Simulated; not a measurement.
# Tm4H4Sn4, r2SCAN: a self-consistent calculation at fixed positions

Program: an electronic-structure code (development build), plane waves with its own PAW datasets. The cell is a known structure type with other elements put in, at an estimated volume. It was generated, and needn't be a real material.

## Input

Lengths are in Å, energies in eV and positions fractional. Keys for the starting density, mixing and convergence are left out.

```yaml
crystal:
  lattice:
    - [5.910434, 0.0, 0.0]
    - [0.0, 4.211401, 0.0]
    - [0.0, 0.0, 9.779327]
  atoms:
    - { symbol: Tm, position: [0.4027, 0.25, 0.5195] }
    - { symbol: Tm, position: [0.0973, 0.75, 0.0195] }
    - { symbol: Tm, position: [0.9027, 0.25, 0.9805] }
    - { symbol: Tm, position: [0.5973, 0.75, 0.4805] }
    - { symbol: H, position: [0.3947, 0.25, 0.8638] }
    - { symbol: H, position: [0.1053, 0.75, 0.3638] }
    - { symbol: H, position: [0.8947, 0.25, 0.6362] }
    - { symbol: H, position: [0.6053, 0.75, 0.1362] }
    - { symbol: Sn, position: [0.2122, 0.25, 0.0861] }
    - { symbol: Sn, position: [0.2878, 0.75, 0.5861] }
    - { symbol: Sn, position: [0.7122, 0.25, 0.4139] }
    - { symbol: Sn, position: [0.7878, 0.75, 0.9139] }
kpoints:
  mp_grid: { grid: [3, 4, 2], shift: [0.0, 0.5, 0.0] }
magnetization:
  spin_polarized: false
scf:
  occupations: { method: fermi_dirac }
  lower_state_search: standard
hamiltonian:
  pseudopotentials: { kind: paw }
  xc: r2scan
basis:
  ecutwfc: 500
```

## Result

- Free energy: -75862.1120 eV per cell, -6321.8427 eV per atom (its zero depends on the PAW datasets)
- Energy extrapolated to zero smearing: -75861.8080 eV per cell
- Valence electrons: 152
- k-points at the start of the run: 8
- Spin: not polarised

Electrons near each atom are the smooth valence density's integral over a sphere (radii in Å: Tm 1.40, H 0.66, Sn 1.40). The spheres may overlap, only waves up to 11 Å⁻¹ are summed, and the values aren't ionic charges.

| Atom | Electrons |
|---|---|
| Tm 1 | 22.58 |
| Tm 2 | 22.58 |
| Tm 3 | 22.58 |
| Tm 4 | 22.58 |
| H 5 | 0.50 |
| H 6 | 0.50 |
| H 7 | 0.50 |
| H 8 | 0.50 |
| Sn 9 | 13.38 |
| Sn 10 | 13.38 |
| Sn 11 | 13.38 |
| Sn 12 | 13.38 |

Long-wave Fourier components of the smooth valence density, as its integral over the cell times exp(-iG·r), in electrons:

| h k l | d, Å | Re | Im |
|---|---|---|---|
| 1 0 1 | 5.058 | 71.7 | 0.00 |
| 1 0 -1 | 5.058 | 71.7 | 0.00 |
| 0 0 2 | 4.890 | 96.2 | 0.00 |
| 0 1 1 | 3.868 | -8.94 | 0.00 |
| 0 1 -1 | 3.868 | 8.94 | 0.00 |
| 1 0 2 | 3.768 | -41.5 | 0.00 |
| 1 0 -2 | 3.768 | 41.5 | 0.00 |
| 1 1 1 | 3.236 | 7.25 | 0.00 |
| 1 1 -1 | 3.236 | 7.25 | 0.00 |
| 1 -1 1 | 3.236 | -7.25 | 0.00 |
| 1 -1 -1 | 3.236 | -7.25 | 0.00 |
| 2 0 0 | 2.955 | -5.91 | 0.00 |
| 1 0 3 | 2.854 | 49.2 | 0.00 |
| 1 0 -3 | 2.854 | 49.2 | 0.00 |

This state isn't known to be the ground state.
